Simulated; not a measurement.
# Si2Zn4O8, r2SCAN: a self-consistent calculation at fixed positions

Program: an electronic-structure code (development build), plane waves with its own PAW datasets. The cell is a known structure type with other elements put in, at an estimated volume. It was generated, and needn't be a real material.

## Input

Lengths are in Å, energies in eV and positions fractional. Keys for the starting density, mixing and convergence are left out.

```yaml
crystal:
  lattice:
    - [0.0, 3.971175, 3.971175]
    - [3.971175, 0.0, 3.971175]
    - [3.971175, 3.971175, 0.0]
  atoms:
    - { symbol: Si, position: [0.125, 0.125, 0.125] }
    - { symbol: Si, position: [0.875, 0.875, 0.875] }
    - { symbol: Zn, position: [0.5, 0.5, 0.5] }
    - { symbol: Zn, position: [0.0, 0.5, 0.5] }
    - { symbol: Zn, position: [0.5, 0.5, 0.0] }
    - { symbol: Zn, position: [0.5, 0.0, 0.5] }
    - { symbol: O, position: [0.2416, 0.2416, 0.2416] }
    - { symbol: O, position: [0.2248, 0.7584, 0.7584] }
    - { symbol: O, position: [0.2416, 0.2416, 0.7752] }
    - { symbol: O, position: [0.7584, 0.2248, 0.7584] }
    - { symbol: O, position: [0.7752, 0.2416, 0.2416] }
    - { symbol: O, position: [0.7584, 0.7584, 0.7584] }
    - { symbol: O, position: [0.2416, 0.7752, 0.2416] }
    - { symbol: O, position: [0.7584, 0.7584, 0.2248] }
kpoints:
  mp_grid: { grid: [4, 4, 4], shift: [0.0, 0.0, 0.0] }
magnetization:
  spin_polarized: false
scf:
  occupations: { method: fermi_dirac }
  lower_state_search: "off"
hamiltonian:
  pseudopotentials: { kind: paw }
  xc: r2scan
basis:
  ecutwfc: 500
```

## Result

- Free energy: -19138.2912 eV per cell, -1367.0208 eV per atom (its zero depends on the PAW datasets)
- Energy extrapolated to zero smearing: -19138.2912 eV per cell
- Valence electrons: 104
- k-points at the start of the run: 8
- Spin: not polarised

Electrons near each atom are the smooth valence density's integral over a sphere (radii in Å: Si 1.40, Zn 1.40, O 0.95). The spheres may overlap, only waves up to 11 Å⁻¹ are summed, and the values aren't ionic charges.

| Atom | Electrons |
|---|---|
| Si 1 | 7.72 |
| Si 2 | 7.72 |
| Zn 3 | 11.84 |
| Zn 4 | 11.84 |
| Zn 5 | 11.84 |
| Zn 6 | 11.84 |
| O 7 | 5.97 |
| O 8 | 5.97 |
| O 9 | 5.97 |
| O 10 | 5.97 |
| O 11 | 5.97 |
| O 12 | 5.97 |
| O 13 | 5.97 |
| O 14 | 5.97 |

Long-wave Fourier components of the smooth valence density, as the integral over the cell of the density times exp(-iG·r), in electrons:

| h k l | d, Å | Re | Im |
|---|---|---|---|
| 0 0 1 | 4.585 | -13.6 | 0.00 |
| 0 1 0 | 4.585 | -13.6 | 0.00 |
| 1 0 0 | 4.585 | -13.6 | 0.00 |
| 1 1 1 | 4.585 | 13.6 | 0.00 |
| 0 1 -1 | 2.808 | 1.74 | 0.00 |
| 1 0 -1 | 2.808 | 1.74 | 0.00 |
| 1 1 2 | 2.808 | -1.74 | 0.00 |
| 1 2 1 | 2.808 | -1.74 | 0.00 |
| 1 -1 0 | 2.808 | 1.74 | 0.00 |
| 2 1 1 | 2.808 | -1.74 | 0.00 |
| 0 1 2 | 2.395 | -16.2 | 0.00 |
| 0 2 1 | 2.395 | -16.2 | 0.00 |
| 1 0 2 | 2.395 | -16.2 | 0.00 |
| 1 1 -1 | 2.395 | 16.2 | 0.00 |

This state isn't known to be the ground state.
